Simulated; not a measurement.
# O6Ba2MoCo, PBEsol +U: a self-consistent calculation at fixed positions

Program: an electronic-structure code (development build), plane waves with its own PAW datasets. The cell matches entry 4031513 of the Crystallography Open Database, at 1.036 times its volume per atom.

## Input

Lengths are in Å, energies in eV and positions fractional. Keys for the starting density, mixing and convergence are left out.

```yaml
crystal:
  lattice:
    - [0.0, 4.090972, 4.090972]
    - [4.090972, 0.0, 4.090972]
    - [4.090972, 4.090972, 0.0]
  atoms:
    - { symbol: O, position: [0.7386, 0.2614, 0.2614] }
    - { symbol: O, position: [0.2614, 0.7386, 0.2614] }
    - { symbol: O, position: [0.2614, 0.7386, 0.7386] }
    - { symbol: O, position: [0.7386, 0.2614, 0.7386] }
    - { symbol: O, position: [0.2614, 0.2614, 0.7386] }
    - { symbol: O, position: [0.7386, 0.7386, 0.2614] }
    - { symbol: Ba, position: [0.25, 0.25, 0.25] }
    - { symbol: Ba, position: [0.75, 0.75, 0.75] }
    - { symbol: Mo, position: [0.5, 0.5, 0.5] }
    - { symbol: Co, position: [0.0, 0.0, 0.0] }
kpoints:
  mp_grid: { grid: [4, 4, 4], shift: [0.0, 0.0, 0.0] }
magnetization:
  spin_polarized: true
scf:
  occupations: { method: fermi_dirac }
hamiltonian:
  pseudopotentials: { kind: paw }
  xc: pbesol
  hubbard:
    projectors: all-electron-ortho-atomic
    sites:
      - { species: Co, l: d, u_eff: 6.59 }
      - { species: Mo, l: d, u_eff: 3.9 }
    double_counting: amf
basis:
  ecutwfc: 420
```

## Result

- Free energy: -25092.1344 eV per cell, -2509.2134 eV per atom (its zero depends on the PAW datasets)
- Energy extrapolated to zero smearing: -25092.1343 eV per cell
- Valence electrons: 87
- k-points at the start of the run: 36 (the crystal's symmetry wasn't imposed)
- Spin: collinear
- Total spin moment of the cell: about 1.0 μB

Electrons near each atom are the smooth valence density's integral over a sphere (radii in Å: O 0.95, Ba 1.40, Mo 1.40, Co 1.39). The spheres may overlap, only waves up to 11 Å⁻¹ are summed, and the values aren't ionic charges. The spin moments are the program's own, from other spheres that don't overlap.

| Atom | Electrons | Spin moment, μB |
|---|---|---|
| O 1 | 5.66 | 0.02 |
| O 2 | 5.66 | 0.01 |
| O 3 | 5.66 | 0.02 |
| O 4 | 5.66 | 0.01 |
| O 5 | 5.66 | 0.02 |
| O 6 | 5.66 | 0.02 |
| Ba 7 | 7.37 | 0.00 |
| Ba 8 | 7.37 | 0.00 |
| Mo 9 | 13.49 | 0.02 |
| Co 10 | 16.28 | 0.86 |

Long-wave Fourier components of the smooth valence density, as its integral over the cell times exp(-iG·r), in electrons:

| h k l | d, Å | Re | Im |
|---|---|---|---|
| 0 0 1 | 4.724 | 1.84 | 0.00 |
| 0 1 0 | 4.724 | 1.84 | 0.00 |
| 1 0 0 | 4.724 | 1.84 | 0.00 |
| 1 1 1 | 4.724 | 1.84 | 0.00 |
| 0 1 1 | 4.091 | 23.4 | 0.00 |
| 1 0 1 | 4.091 | 23.4 | 0.00 |
| 1 1 0 | 4.091 | 23.4 | 0.00 |
| 0 1 -1 | 2.893 | 17.1 | 0.00 |
| 1 0 -1 | 2.893 | 17.1 | 0.00 |
| 1 1 2 | 2.893 | 17.1 | 0.00 |
| 1 2 1 | 2.893 | 17.1 | 0.00 |
| 1 -1 0 | 2.893 | 17.1 | 0.00 |
| 2 1 1 | 2.893 | 17.1 | 0.00 |
| 1 1 -1 | 2.467 | 5.73 | 0.00 |

This state isn't known to be the ground state.
